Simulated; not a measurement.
# Rh4Sb12, a composed functional: a self-consistent calculation at fixed positions

Program: an electronic-structure code (development build), plane waves with its own PAW datasets. The cell is a slab in vacuum. It was generated, and needn't be a real material.

## Input

Lengths are in Å, energies in eV and positions fractional. Keys for the starting density, mixing and convergence are left out.

```yaml
crystal:
  lattice:
    - [7.820944, 0.0, 0.0]
    - [-2.589061, 7.357313, 0.0]
    - [0.0, 0.0, 17.669767]
  atoms:
    - { symbol: Rh, position: [0.266507, 0.244634, 0.20724] }
    - { symbol: Rh, position: [0.072149, 0.46518, 0.021452] }
    - { symbol: Rh, position: [0.816144, 0.666561, 0.205634] }
    - { symbol: Rh, position: [0.580023, 0.974758, 0.03547] }
    - { symbol: Sb, position: [0.935225, 0.051133, 0.208276] }
    - { symbol: Sb, position: [0.789862, 0.208652, 0.321089] }
    - { symbol: Sb, position: [0.635016, 0.335917, 0.224021] }
    - { symbol: Sb, position: [0.81624, 0.198892, 0.092406] }
    - { symbol: Sb, position: [0.35522, 0.93583, 0.159108] }
    - { symbol: Sb, position: [0.454169, 0.739429, 0.275385] }
    - { symbol: Sb, position: [0.187798, 0.464468, 0.251576] }
    - { symbol: Sb, position: [0.054054, 0.649162, 0.127332] }
    - { symbol: Sb, position: [0.341815, 0.350195, 0.064923] }
    - { symbol: Sb, position: [0.645798, 0.722795, 0.065756] }
    - { symbol: Sb, position: [0.234917, 0.049873, 0.339757] }
    - { symbol: Sb, position: [0.939255, 0.722087, 0.32513] }
kpoints:
  mp_grid: { grid: [3, 3, 1], shift: [0.0, 0.5, 0.0] }
magnetization:
  spin_polarized: false
scf:
  occupations: { method: fermi_dirac }
  lower_state_search: "off"
hamiltonian:
  pseudopotentials: { kind: paw }
  xc: { exchange: r2scan, correlation: pbesol }
basis:
  ecutwfc: 500
```

## Result

- Free energy: -103784.2529 eV per cell, -6486.5158 eV per atom (its zero depends on the PAW datasets)
- Energy extrapolated to zero smearing: -103784.0915 eV per cell
- Valence electrons: 248
- k-points at the start of the run: 5
- Spin: not polarised

Electrons near each atom are the smooth valence density's integral over a sphere (radii in Å: Rh 1.40, Sb 1.40). The spheres may overlap, only waves up to 11 Å⁻¹ are summed, and the values aren't ionic charges.

| Atom | Electrons |
|---|---|
| Rh 1 | 16.83 |
| Rh 2 | 16.25 |
| Rh 3 | 16.72 |
| Rh 4 | 16.58 |
| Sb 5 | 13.26 |
| Sb 6 | 13.18 |
| Sb 7 | 13.31 |
| Sb 8 | 13.34 |
| Sb 9 | 13.14 |
| Sb 10 | 13.16 |
| Sb 11 | 13.63 |
| Sb 12 | 13.41 |
| Sb 13 | 13.02 |
| Sb 14 | 13.22 |
| Sb 15 | 13.00 |
| Sb 16 | 13.21 |

Long-wave Fourier components of the smooth valence density, as its integral over the cell times exp(-iG·r), in electrons:

| h k l | d, Å | Re | Im |
|---|---|---|---|
| 0 0 1 | 17.670 | 82.2 | -178 |
| 0 0 2 | 8.835 | -54.2 | -59.7 |
| 1 0 0 | 7.378 | 12.1 | -0.09 |
| 0 1 0 | 7.357 | -2.91 | -6.57 |
| 1 0 1 | 6.808 | -9.69 | -8.70 |
| 1 0 -1 | 6.808 | -5.14 | 17.0 |
| 0 1 1 | 6.792 | -15.8 | -3.34 |
| 0 1 -1 | 6.792 | -7.13 | -2.17 |
| 1 -1 0 | 6.374 | -9.77 | 9.75 |
| 1 -1 1 | 5.996 | -20.3 | 23.7 |
| 1 -1 -1 | 5.996 | -4.96 | 29.8 |
| 0 0 3 | 5.890 | 16.7 | 5.64 |
| 1 0 2 | 5.663 | -9.64 | 13.5 |
| 1 0 -2 | 5.663 | -15.2 | -0.45 |

This state isn't known to be the ground state.
